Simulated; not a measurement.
# Ga, LC-ωPBE: a self-consistent calculation at fixed positions

Program: an electronic-structure code (development build), plane waves with its own PAW datasets. The system is an isolated atom, molecule or cluster in a periodic box.

## Input

Lengths are in Å, energies in eV and positions fractional. Keys for the starting density, mixing and convergence are left out.

```yaml
crystal:
  lattice:
    - [8.513454, 0.0, 0.0]
    - [0.0, 8.709532, 0.0]
    - [0.0, 0.0, 9.067166]
  atoms:
    - { symbol: Ga, position: [0.5, 0.5, 0.5], spin: 1.0 }
kpoints:
  mp_grid: { grid: [1, 1, 1], shift: [0, 0, 0] }
magnetization:
  spin_polarized: true
scf:
  occupations: { method: fermi_dirac }
hamiltonian:
  pseudopotentials: { kind: paw }
  xc: lc_wpbe
basis:
  ecutwfc: 420
```

## Result

- Free energy: -3781.1364 eV per cell, -3781.1364 eV per atom (its zero depends on the PAW datasets)
- Energy extrapolated to zero smearing: -3781.1364 eV per cell
- Valence electrons: 13
- k-points at the start of the run: 1
- Spin: collinear
- Total spin moment of the cell: about 1.0 μB

Electrons near each atom are the smooth valence density's integral over a sphere (radii in Å: Ga 1.40). The spheres may overlap, only waves up to 11 Å⁻¹ are summed, and the values aren't ionic charges. The spin moments are the program's own, from other spheres that don't overlap.

| Atom | Electrons | Spin moment, μB |
|---|---|---|
| Ga 1 | 11.50 | 0.99 |

Long-wave Fourier components of the smooth valence density, as its integral over the cell times exp(-iG·r), in electrons:

| h k l | d, Å | Re | Im |
|---|---|---|---|
| 0 0 1 | 9.067 | -12.2 | 0.00 |
| 0 1 0 | 8.710 | -12.3 | 0.00 |
| 1 0 0 | 8.514 | -12.3 | 0.00 |
| 0 1 1 | 6.281 | 11.8 | 0.00 |
| 0 1 -1 | 6.281 | 11.4 | 0.00 |
| 1 0 1 | 6.206 | 11.7 | 0.00 |
| 1 0 -1 | 6.206 | 11.5 | 0.00 |
| 1 1 0 | 6.088 | 11.6 | 0.00 |
| 1 -1 0 | 6.088 | 11.7 | 0.00 |
| 1 1 1 | 5.054 | -11.3 | 0.00 |
| 1 1 -1 | 5.054 | -10.8 | 0.00 |
| 1 -1 1 | 5.054 | -11.1 | 0.00 |
| 1 -1 -1 | 5.054 | -11.2 | 0.00 |
| 0 0 2 | 4.534 | 10.5 | 0.00 |

This state isn't known to be the ground state.
